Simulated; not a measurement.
# Cu2Ba2Te6Gd2, r2SCAN +U: a self-consistent calculation at fixed positions

Program: an electronic-structure code (development build), plane waves with its own PAW datasets. The cell is a known structure type with other elements put in, at an estimated volume. It was generated, and needn't be a real material.

## Input

Lengths are in Å, energies in eV and positions fractional. Keys for the starting density, mixing and convergence are left out.

```yaml
crystal:
  lattice:
    - [4.429545, 0.0, 0.0]
    - [2.214773, -7.400692, 0.0]
    - [0.0, 0.0, -11.360208]
  atoms:
    - { symbol: Cu, position: [0.4673, 0.0654, 0.75] }
    - { symbol: Cu, position: [0.5327, 0.9346, 0.25] }
    - { symbol: Ba, position: [0.74997, 0.50006, 0.75] }
    - { symbol: Ba, position: [0.25003, 0.49994, 0.25] }
    - { symbol: Te, position: [0.3622, 0.2756, 0.94085] }
    - { symbol: Te, position: [0.6378, 0.7244, 0.44085] }
    - { symbol: Te, position: [0.6378, 0.7244, 0.05915] }
    - { symbol: Te, position: [0.3622, 0.2756, 0.55915] }
    - { symbol: Gd, position: [0.0, 0.0, 0.0] }
    - { symbol: Gd, position: [0.0, 0.0, 0.5] }
    - { symbol: Te, position: [0.07094, 0.85812, 0.75] }
    - { symbol: Te, position: [0.92906, 0.14188, 0.25] }
kpoints:
  mp_grid: { grid: [4, 3, 2], shift: [0.5, 0.0, 0.0] }
magnetization:
  spin_polarized: false
scf:
  occupations: { method: fermi_dirac }
hamiltonian:
  pseudopotentials: { kind: paw }
  xc: r2scan
  hubbard:
    projectors: all-electron-ortho-atomic
    sites:
      - { species: Cu, l: d, u_eff: 5.26 }
      - { species: Gd, l: f, u_eff: 3.53 }
basis:
  ecutwfc: 500
```

## Result

- Free energy: -85851.7071 eV per cell, -7154.3089 eV per atom (its zero depends on the PAW datasets)
- Energy extrapolated to zero smearing: -85851.5903 eV per cell
- Valence electrons: 190
- k-points at the start of the run: 12
- Spin: not polarised

Electrons near each atom are the smooth valence density's integral over a sphere (radii in Å: Cu 1.40, Ba 1.40, Te 1.40, Gd 1.40). The spheres may overlap, only waves up to 11 Å⁻¹ are summed, and the values aren't ionic charges.

| Atom | Electrons |
|---|---|
| Cu 1 | 18.45 |
| Cu 2 | 18.45 |
| Ba 3 | 7.33 |
| Ba 4 | 7.33 |
| Te 5 | 14.24 |
| Te 6 | 14.24 |
| Te 7 | 14.24 |
| Te 8 | 14.24 |
| Gd 9 | 15.87 |
| Gd 10 | 15.87 |
| Te 11 | 14.27 |
| Te 12 | 14.27 |

Eigenvalues of the Hubbard occupation matrices (for one spin):

- Cu 1 3d: 0.98 0.99 0.99 0.99 0.99
- Cu 2 3d: 0.98 0.99 0.99 0.99 0.99
- Gd 9 4f: 0.00 0.00 0.00 0.81 0.98 0.99 1.00
- Gd 10 4f: 0.00 0.00 0.00 0.81 0.98 0.99 1.00

Long-wave Fourier components of the smooth valence density, as its integral over the cell times exp(-iG·r), in electrons:

| h k l | d, Å | Re | Im |
|---|---|---|---|
| 0 1 0 | 7.401 | 58.2 | 0.00 |
| 0 1 1 | 6.201 | 12.5 | 0.00 |
| 0 1 -1 | 6.201 | -12.5 | 0.00 |
| 0 0 2 | 5.680 | -6.01 | 0.00 |
| 0 1 2 | 4.506 | -13.2 | 0.00 |
| 0 1 -2 | 4.506 | -13.2 | 0.00 |
| 1 0 0 | 4.244 | -15.3 | 0.00 |
| 1 1 0 | 4.244 | -15.3 | 0.00 |
| 1 0 1 | 3.975 | 19.3 | 0.00 |
| 1 0 -1 | 3.975 | -19.3 | 0.00 |
| 1 1 1 | 3.975 | -19.3 | 0.00 |
| 1 1 -1 | 3.975 | 19.3 | 0.00 |
| 0 2 0 | 3.700 | 8.63 | 0.00 |
| 0 2 1 | 3.518 | -3.10 | 0.00 |

This state isn't known to be the ground state.
